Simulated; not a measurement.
# Ca4Si4Zn4, a composed functional: a self-consistent calculation at fixed positions

Program: an electronic-structure code (development build), plane waves with its own PAW datasets. The cell is a known structure type with other elements put in, then strained and with its atoms displaced. It was generated, and needn't be a real material.

## Input

Lengths are in Å, energies in eV and positions fractional. Keys for the starting density, mixing and convergence are left out.

```yaml
crystal:
  lattice:
    - [7.555276, 0.036297, -0.010283]
    - [0.021512, 4.371185, 0.00612]
    - [-0.011459, 0.011507, 8.321732]
  atoms:
    - { symbol: Ca, position: [0.012562, 0.235731, 0.683272] }
    - { symbol: Ca, position: [0.48151, 0.766685, 0.175671] }
    - { symbol: Ca, position: [0.519137, 0.234426, 0.829984] }
    - { symbol: Ca, position: [0.989106, 0.750765, 0.318296] }
    - { symbol: Si, position: [0.270144, 0.251629, 0.389336] }
    - { symbol: Si, position: [0.224697, 0.762717, 0.880624] }
    - { symbol: Si, position: [0.764386, 0.245672, 0.119033] }
    - { symbol: Si, position: [0.747681, 0.743732, 0.612111] }
    - { symbol: Zn, position: [0.143811, 0.252383, 0.067232] }
    - { symbol: Zn, position: [0.355056, 0.749584, 0.553957] }
    - { symbol: Zn, position: [0.645531, 0.243556, 0.42929] }
    - { symbol: Zn, position: [0.863393, 0.764213, 0.945947] }
kpoints:
  mp_grid: { grid: [3, 4, 2], shift: [0.0, 0.0, 0.5] }
magnetization:
  spin_polarized: false
scf:
  occupations: { method: fermi_dirac, width: 0.0776 }
  lower_state_search: "off"
hamiltonian:
  pseudopotentials: { kind: paw }
  xc:
    exchange: { pbe: { weight: 1.0, kappa: 0.464, mu: 0.1293 } }
    correlation: lda
basis:
  ecutwfc: 420
```

## Result

- Free energy: -23014.4869 eV per cell, -1917.8739 eV per atom (its zero depends on the PAW datasets)
- Energy extrapolated to zero smearing: -23014.4589 eV per cell
- Valence electrons: 104
- k-points at the start of the run: 12
- Spin: not polarised

Electrons near each atom are the smooth valence density's integral over a sphere (radii in Å: Ca 1.40, Si 1.40, Zn 1.40). The spheres may overlap, only waves up to 11 Å⁻¹ are summed, and the values aren't ionic charges.

| Atom | Electrons |
|---|---|
| Ca 1 | 8.45 |
| Ca 2 | 8.43 |
| Ca 3 | 8.40 |
| Ca 4 | 8.44 |
| Si 5 | 3.16 |
| Si 6 | 3.14 |
| Si 7 | 3.17 |
| Si 8 | 3.11 |
| Zn 9 | 11.12 |
| Zn 10 | 11.11 |
| Zn 11 | 11.11 |
| Zn 12 | 11.14 |

Long-wave Fourier components of the smooth valence density, as the integral over the cell of the density times exp(-iG·r), in electrons:

| h k l | d, Å | Re | Im |
|---|---|---|---|
| 0 0 1 | 8.322 | 0.84 | -2.05 |
| 1 0 0 | 7.555 | 1.00 | -0.29 |
| 1 0 -1 | 5.601 | 11.4 | -0.40 |
| 1 0 1 | 5.586 | 11.2 | 1.12 |
| 0 1 0 | 4.371 | 3.42 | 0.00 |
| 0 0 2 | 4.161 | 11.8 | 0.63 |
| 0 1 1 | 3.874 | 5.42 | 0.26 |
| 0 1 -1 | 3.865 | -3.51 | -1.09 |
| 1 1 0 | 3.800 | 0.53 | 1.52 |
| 2 0 0 | 3.777 | 10.4 | 0.15 |
| 1 -1 0 | 3.768 | -1.39 | 0.23 |
| 1 0 -2 | 3.649 | 14.3 | 1.18 |
| 1 0 2 | 3.640 | -15.9 | -1.96 |
| 1 1 1 | 3.458 | -20.3 | 1.89 |

This state isn't known to be the ground state.
